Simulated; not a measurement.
# GdB2Au2, r2SCAN: a self-consistent calculation at fixed positions

Program: an electronic-structure code (development build), plane waves with its own PAW datasets. The cell is a known structure type with other elements put in, at an estimated volume. It was generated, and needn't be a real material.

## Input

Lengths are in Å, energies in eV and positions fractional. Keys for the starting density, mixing and convergence are left out.

```yaml
crystal:
  lattice:
    - [0.0, 4.015771, 0.0]
    - [4.015771, 0.0, 0.0]
    - [2.007885, 2.007885, -4.81017]
  atoms:
    - { symbol: Gd, position: [0.0, 0.0, 0.0] }
    - { symbol: B, position: [0.39, 0.39, 0.22] }
    - { symbol: B, position: [0.61, 0.61, 0.78] }
    - { symbol: Au, position: [0.75, 0.25, 0.5] }
    - { symbol: Au, position: [0.25, 0.75, 0.5] }
kpoints:
  mp_grid: { grid: [5, 5, 4], shift: [0.0, 0.0, 0.0] }
magnetization:
  spin_polarized: false
scf:
  occupations: { method: tetrahedron }
hamiltonian:
  pseudopotentials: { kind: paw }
  xc: r2scan
basis:
  ecutwfc: 500
```

## Result

- Free energy: -35978.2433 eV per cell, -7195.6487 eV per atom (its zero depends on the PAW datasets)
- Valence electrons: 62
- k-points at the start of the run: 33
- Spin: not polarised

Electrons near each atom are the smooth valence density's integral over a sphere (radii in Å: Gd 1.40, B 1.15, Au 1.40). The spheres may overlap, only waves up to 11 Å⁻¹ are summed, and the values aren't ionic charges.

| Atom | Electrons |
|---|---|
| Gd 1 | 15.83 |
| B 2 | 2.52 |
| B 3 | 2.52 |
| Au 4 | 18.07 |
| Au 5 | 18.07 |

Long-wave Fourier components of the smooth valence density, as its integral over the cell times exp(-iG·r), in electrons:

| h k l | d, Å | Re | Im |
|---|---|---|---|
| 0 0 1 | 4.810 | -16.1 | 0.00 |
| 0 1 1 | 3.706 | 9.56 | 0.00 |
| 1 0 1 | 3.706 | 9.56 | 0.00 |
| 0 1 0 | 3.706 | 9.56 | 0.00 |
| 1 0 0 | 3.706 | 9.56 | 0.00 |
| 1 1 1 | 2.840 | -9.90 | 0.00 |
| 1 -1 0 | 2.840 | -9.90 | 0.00 |
| 0 1 2 | 2.506 | 9.65 | 0.00 |
| 0 1 -1 | 2.506 | 9.65 | 0.00 |
| 1 0 2 | 2.506 | 9.65 | 0.00 |
| 1 0 -1 | 2.506 | 9.65 | 0.00 |
| 1 1 0 | 2.445 | 27.8 | 0.00 |
| 1 1 2 | 2.445 | 27.8 | 0.00 |
| 1 -1 1 | 2.445 | 27.9 | 0.00 |

This state isn't known to be the ground state.
